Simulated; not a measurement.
# Cd4Pb2F2S8, r2SCAN: a self-consistent calculation at fixed positions

Program: an electronic-structure code (development build), plane waves with its own PAW datasets. The cell is a known structure type with other elements put in, at an estimated volume. It was generated, and needn't be a real material.

## Input

Lengths are in Å, energies in eV and positions fractional. Keys for the starting density, mixing and convergence are left out.

```yaml
crystal:
  lattice:
    - [0.0, 7.934139, 0.0]
    - [7.460773, -3.96707, 0.0]
    - [2.135557, 0.0, -6.11016]
  atoms:
    - { symbol: Cd, position: [0.62371, 0.49846, 0.76947] }
    - { symbol: Cd, position: [0.12525, 0.50154, 0.73053] }
    - { symbol: Cd, position: [0.37629, 0.50154, 0.23053] }
    - { symbol: Cd, position: [0.87475, 0.49846, 0.26947] }
    - { symbol: Pb, position: [0.62321, 0.0, 0.75] }
    - { symbol: Pb, position: [0.37679, 0.0, 0.25] }
    - { symbol: F, position: [0.12089, 0.0, 0.75] }
    - { symbol: F, position: [0.87911, 0.0, 0.25] }
    - { symbol: S, position: [0.1977, 0.1916, 0.9972] }
    - { symbol: S, position: [0.0061, 0.8084, 0.5028] }
    - { symbol: S, position: [0.8023, 0.8084, 0.0028] }
    - { symbol: S, position: [0.9939, 0.1916, 0.4972] }
    - { symbol: S, position: [0.4434, 0.2138, 0.5362] }
    - { symbol: S, position: [0.2296, 0.7862, 0.9638] }
    - { symbol: S, position: [0.5566, 0.7862, 0.4638] }
    - { symbol: S, position: [0.7704, 0.2138, 0.0362] }
kpoints:
  mp_grid: { grid: [3, 3, 3], shift: [0.0, 0.5, 0.5] }
magnetization:
  spin_polarized: false
scf:
  occupations: { method: fermi_dirac }
  lower_state_search: "off"
hamiltonian:
  pseudopotentials: { kind: paw }
  xc: r2scan
basis:
  ecutwfc: 500
```

## Result

- Free energy: -65773.5227 eV per cell, -4110.8452 eV per atom (its zero depends on the PAW datasets)
- Energy extrapolated to zero smearing: -65773.2946 eV per cell
- Valence electrons: 170
- k-points at the start of the run: 10
- Spin: not polarised

Electrons near each atom are the smooth valence density's integral over a sphere (radii in Å: Cd 1.40, Pb 1.40, F 0.96, S 1.32). The spheres may overlap, only waves up to 11 Å⁻¹ are summed, and the values aren't ionic charges.

| Atom | Electrons |
|---|---|
| Cd 1 | 18.41 |
| Cd 2 | 18.41 |
| Cd 3 | 18.41 |
| Cd 4 | 18.41 |
| Pb 5 | 11.87 |
| Pb 6 | 11.87 |
| F 7 | 6.57 |
| F 8 | 6.57 |
| S 9 | 4.95 |
| S 10 | 4.95 |
| S 11 | 4.95 |
| S 12 | 4.95 |
| S 13 | 5.09 |
| S 14 | 5.09 |
| S 15 | 5.09 |
| S 16 | 5.09 |

Long-wave Fourier components of the smooth valence density, as its integral over the cell times exp(-iG·r), in electrons:

| h k l | d, Å | Re | Im |
|---|---|---|---|
| 0 1 0 | 7.043 | -23.3 | 0.00 |
| 1 0 0 | 6.913 | -2.48 | 0.00 |
| 1 -1 0 | 6.913 | -2.48 | 0.00 |
| 1 0 1 | 4.997 | -5.65 | 0.00 |
| 1 -1 -1 | 4.997 | 5.65 | 0.00 |
| 1 0 -1 | 4.250 | -0.24 | 0.00 |
| 1 -1 1 | 4.250 | 0.24 | 0.00 |
| 1 1 0 | 4.041 | -3.51 | 0.00 |
| 1 -2 0 | 4.041 | -3.51 | 0.00 |
| 2 -1 0 | 3.967 | -2.07 | 0.00 |
| 1 1 1 | 3.921 | 1.41 | 0.00 |
| 1 -2 -1 | 3.921 | -1.41 | 0.00 |
| 0 2 0 | 3.522 | 66.0 | 0.00 |
| 2 0 0 | 3.457 | 1.32 | 0.00 |

This state isn't known to be the ground state.
